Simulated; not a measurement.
# Ba2ZnWO6, PBE: a self-consistent calculation at fixed positions

Program: an electronic-structure code (development build), plane waves with its own PAW datasets. The cell is a crystal's, with a point defect. It was generated, and needn't be a real material.

## Input

Lengths are in Å, energies in eV and positions fractional. Keys for the starting density, mixing and convergence are left out.

```yaml
crystal:
  lattice:
    - [-0.103139, 4.351333, 3.942768]
    - [3.963001, -0.0961, 3.935728]
    - [4.032299, 4.413591, -0.165398]
  atoms:
    - { symbol: Ba, position: [0.249002, 0.264053, 0.266199] }
    - { symbol: Ba, position: [0.717512, 0.760319, 0.791538] }
    - { symbol: Zn, position: [0.030479, 0.017754, 0.956958] }
    - { symbol: W, position: [0.481493, 0.554466, 0.456252] }
    - { symbol: O, position: [0.746422, 0.309175, 0.204269] }
    - { symbol: O, position: [0.253965, 0.71739, 0.282881] }
    - { symbol: O, position: [0.292473, 0.72339, 0.750979] }
    - { symbol: O, position: [0.747119, 0.234562, 0.776046] }
    - { symbol: O, position: [0.270088, 0.234424, 0.770442] }
    - { symbol: O, position: [0.736428, 0.715776, 0.312396] }
kpoints:
  mp_grid: { grid: [4, 4, 4], shift: [0.0, 0.0, 0.0] }
magnetization:
  spin_polarized: true
  magnetic_field: 81.46
scf:
  occupations: { method: cold, width: 0.238 }
hamiltonian:
  pseudopotentials: { kind: paw }
  xc: pbe
basis:
  ecutwfc: 420
```

## Result

- Free energy: -29014.3256 eV per cell, -2901.4326 eV per atom (its zero depends on the PAW datasets)
- Energy extrapolated to zero smearing: -29014.3256 eV per cell
- Valence electrons: 82
- k-points at the start of the run: 36
- Spin: collinear, with every site's spin moment under 0.01 μB

Electrons near each atom are the smooth valence density's integral over a sphere (radii in Å: Ba 1.40, Zn 1.40, W 1.40, O 0.95). The spheres may overlap, only waves up to 11 Å⁻¹ are summed, and the values aren't ionic charges.

| Atom | Electrons |
|---|---|
| Ba 1 | 7.39 |
| Ba 2 | 7.41 |
| Zn 3 | 11.68 |
| W 4 | 13.58 |
| O 5 | 5.65 |
| O 6 | 5.79 |
| O 7 | 5.71 |
| O 8 | 5.58 |
| O 9 | 5.67 |
| O 10 | 5.82 |

Long-wave Fourier components of the smooth valence density, as its integral over the cell times exp(-iG·r), in electrons:

| h k l | d, Å | Re | Im |
|---|---|---|---|
| 0 0 1 | 4.916 | 0.81 | 0.68 |
| 1 0 0 | 4.823 | -4.53 | -2.89 |
| 0 1 0 | 4.794 | -3.88 | 2.10 |
| 1 1 1 | 4.655 | 0.28 | -0.83 |
| 1 0 1 | 4.428 | 17.3 | 4.69 |
| 0 1 1 | 4.046 | 18.8 | 1.80 |
| 1 1 0 | 4.017 | 17.8 | -7.38 |
| 0 1 -1 | 3.033 | 11.9 | -15.3 |
| 1 -1 0 | 3.001 | 13.2 | 3.73 |
| 1 1 2 | 2.973 | 11.8 | 0.17 |
| 2 1 1 | 2.921 | 12.3 | -1.13 |
| 1 0 -1 | 2.914 | 12.1 | -1.13 |
| 1 2 1 | 2.792 | 11.9 | -2.18 |
| 1 0 2 | 2.656 | 5.04 | -0.12 |

This state isn't known to be the ground state.
